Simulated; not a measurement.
# F12FeZr2, PBE: a self-consistent calculation at fixed positions

Program: an electronic-structure code (development build), plane waves with its own PAW datasets. The cell is a crystal's, with a point defect. It was generated, and needn't be a real material.

## Input

Lengths are in Å, energies in eV and positions fractional. Keys for the starting density, mixing and convergence are left out.

```yaml
crystal:
  lattice:
    - [4.280921, 3.192852, -0.013735]
    - [4.268514, -3.176148, 0.009358]
    - [3.234204, 0.030169, -6.559483]
  atoms:
    - { symbol: F, position: [0.991516, 0.988799, 0.004361] }
    - { symbol: Fe, position: [0.009683, 0.987574, 0.50951] }
    - { symbol: F, position: [0.504323, 0.508234, 0.756459] }
    - { symbol: Zr, position: [0.502641, 0.495169, 0.234268] }
    - { symbol: F, position: [0.500926, 0.50128, 0.502107] }
    - { symbol: F, position: [0.325363, 0.660798, 0.0037] }
    - { symbol: F, position: [0.655185, 0.3242, 0.01022] }
    - { symbol: F, position: [0.246737, 0.248687, 0.349189] }
    - { symbol: F, position: [0.753334, 0.75438, 0.649377] }
    - { symbol: Zr, position: [0.267559, 0.262909, 0.888416] }
    - { symbol: F, position: [0.725716, 0.733106, 0.115286] }
    - { symbol: F, position: [0.218958, 0.813543, 0.686764] }
    - { symbol: F, position: [0.190268, 0.77633, 0.309475] }
    - { symbol: F, position: [0.782421, 0.195551, 0.308629] }
    - { symbol: F, position: [0.795788, 0.233834, 0.688258] }
kpoints:
  mp_grid: { grid: [4, 4, 3], shift: [0.0, 0.5, 0.5] }
magnetization:
  spin_polarized: false
scf:
  occupations: { method: methfessel_paxton, width: 0.1235 }
  lower_state_search: "off"
hamiltonian:
  pseudopotentials: { kind: paw }
  xc: pbe
total_charge: 2
basis:
  ecutwfc: 420
```

## Result

- Free energy: -22554.4130 eV per cell, -1503.6275 eV per atom (its zero depends on the PAW datasets)
- Energy extrapolated to zero smearing: -22554.4039 eV per cell
- Valence electrons: 122
- k-points at the start of the run: 24
- Spin: not polarised

Electrons near each atom are the smooth valence density's integral over a sphere (radii in Å: F 0.96, Fe 1.40, Zr 1.40). The spheres may overlap, only waves up to 11 Å⁻¹ are summed, and the values aren't ionic charges.

| Atom | Electrons |
|---|---|
| F 1 | 6.53 |
| Fe 2 | 16.03 |
| F 3 | 6.71 |
| Zr 4 | 11.59 |
| F 5 | 6.69 |
| F 6 | 6.62 |
| F 7 | 6.66 |
| F 8 | 6.75 |
| F 9 | 6.53 |
| Zr 10 | 9.61 |
| F 11 | 6.80 |
| F 12 | 6.57 |
| F 13 | 6.71 |
| F 14 | 6.72 |
| F 15 | 6.54 |

Long-wave Fourier components of the smooth valence density, as its integral over the cell times exp(-iG·r), in electrons:

| h k l | d, Å | Re | Im |
|---|---|---|---|
| 0 0 1 | 6.558 | -5.42 | -1.56 |
| 1 0 0 | 4.899 | -2.97 | -2.02 |
| 0 1 0 | 4.898 | -2.60 | -0.59 |
| 1 0 1 | 4.615 | -12.3 | 1.77 |
| 0 1 1 | 4.580 | -12.3 | 0.60 |
| 1 1 1 | 4.222 | -8.99 | -0.47 |
| 1 1 0 | 3.833 | 48.6 | 1.59 |
| 0 1 -1 | 3.488 | -8.59 | -3.35 |
| 1 0 -1 | 3.474 | -9.92 | -1.36 |
| 1 1 2 | 3.322 | 3.04 | -2.18 |
| 0 0 2 | 3.279 | 4.15 | -3.32 |
| 1 -1 0 | 3.184 | 32.4 | -2.69 |
| 1 0 2 | 3.182 | 34.8 | -1.25 |
| 0 1 2 | 3.160 | 34.4 | 0.64 |

This state isn't known to be the ground state.
